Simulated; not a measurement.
# K2SnCl6, PBE: a self-consistent calculation at fixed positions

Program: an electronic-structure code (development build), plane waves with its own PAW datasets. The cell is strained, with displaced atoms. It was generated, and needn't be a real material.

## Input

Lengths are in Å, energies in eV and positions fractional. Keys for the starting density, mixing and convergence are left out.

```yaml
crystal:
  lattice:
    - [0.030434, 4.939068, 5.072038]
    - [5.038448, -0.016791, 5.119263]
    - [4.902039, 4.849884, 0.119617]
  atoms:
    - { symbol: K, position: [0.256871, 0.244056, 0.246966] }
    - { symbol: K, position: [0.733017, 0.780131, 0.742008] }
    - { symbol: Sn, position: [0.990924, 0.012211, 0.95543] }
    - { symbol: Cl, position: [0.778545, 0.269106, 0.229816] }
    - { symbol: Cl, position: [0.245054, 0.776167, 0.228999] }
    - { symbol: Cl, position: [0.210519, 0.788644, 0.78122] }
    - { symbol: Cl, position: [0.801564, 0.235736, 0.748317] }
    - { symbol: Cl, position: [0.215721, 0.256832, 0.760593] }
    - { symbol: Cl, position: [0.741485, 0.779314, 0.226643] }
kpoints:
  mp_grid: { grid: [3, 3, 3], shift: [0.5, 0.0, 0.5] }
magnetization:
  spin_polarized: false
scf:
  occupations: { method: fermi_dirac }
  lower_state_search: "off"
hamiltonian:
  pseudopotentials: { kind: paw }
  xc: pbe
basis:
  ecutwfc: 420
```

## Result

- Free energy: -15585.2202 eV per cell, -1731.6911 eV per atom (its zero depends on the PAW datasets)
- Energy extrapolated to zero smearing: -15585.2202 eV per cell
- Valence electrons: 74
- k-points at the start of the run: 14
- Spin: not polarised

Electrons near each atom are the smooth valence density's integral over a sphere (radii in Å: K 1.40, Sn 1.40, Cl 1.28). The spheres may overlap, only waves up to 11 Å⁻¹ are summed, and the values aren't ionic charges.

| Atom | Electrons |
|---|---|
| K 1 | 7.79 |
| K 2 | 7.78 |
| Sn 3 | 13.29 |
| Cl 4 | 6.20 |
| Cl 5 | 6.21 |
| Cl 6 | 6.58 |
| Cl 7 | 6.64 |
| Cl 8 | 6.28 |
| Cl 9 | 6.25 |

Long-wave Fourier components of the smooth valence density, as its integral over the cell times exp(-iG·r), in electrons:

| h k l | d, Å | Re | Im |
|---|---|---|---|
| 0 1 0 | 5.808 | 16.2 | -1.33 |
| 1 1 1 | 5.779 | 12.7 | 2.50 |
| 1 0 0 | 5.737 | 15.9 | 0.50 |
| 0 0 1 | 5.599 | 14.6 | 2.92 |
| 1 1 0 | 5.033 | 7.85 | -3.47 |
| 0 1 1 | 4.952 | 8.45 | 4.66 |
| 1 0 1 | 4.902 | 7.75 | 5.41 |
| 1 2 1 | 3.591 | 12.2 | 3.03 |
| 2 1 1 | 3.538 | 12.0 | 2.35 |
| 1 -1 0 | 3.522 | 12.2 | 3.63 |
| 0 1 -1 | 3.485 | 11.4 | -3.46 |
| 1 0 -1 | 3.472 | 12.1 | -5.16 |
| 1 1 2 | 3.446 | 10.8 | 7.92 |
| 2 2 1 | 3.058 | 7.29 | 1.81 |

This state isn't known to be the ground state.
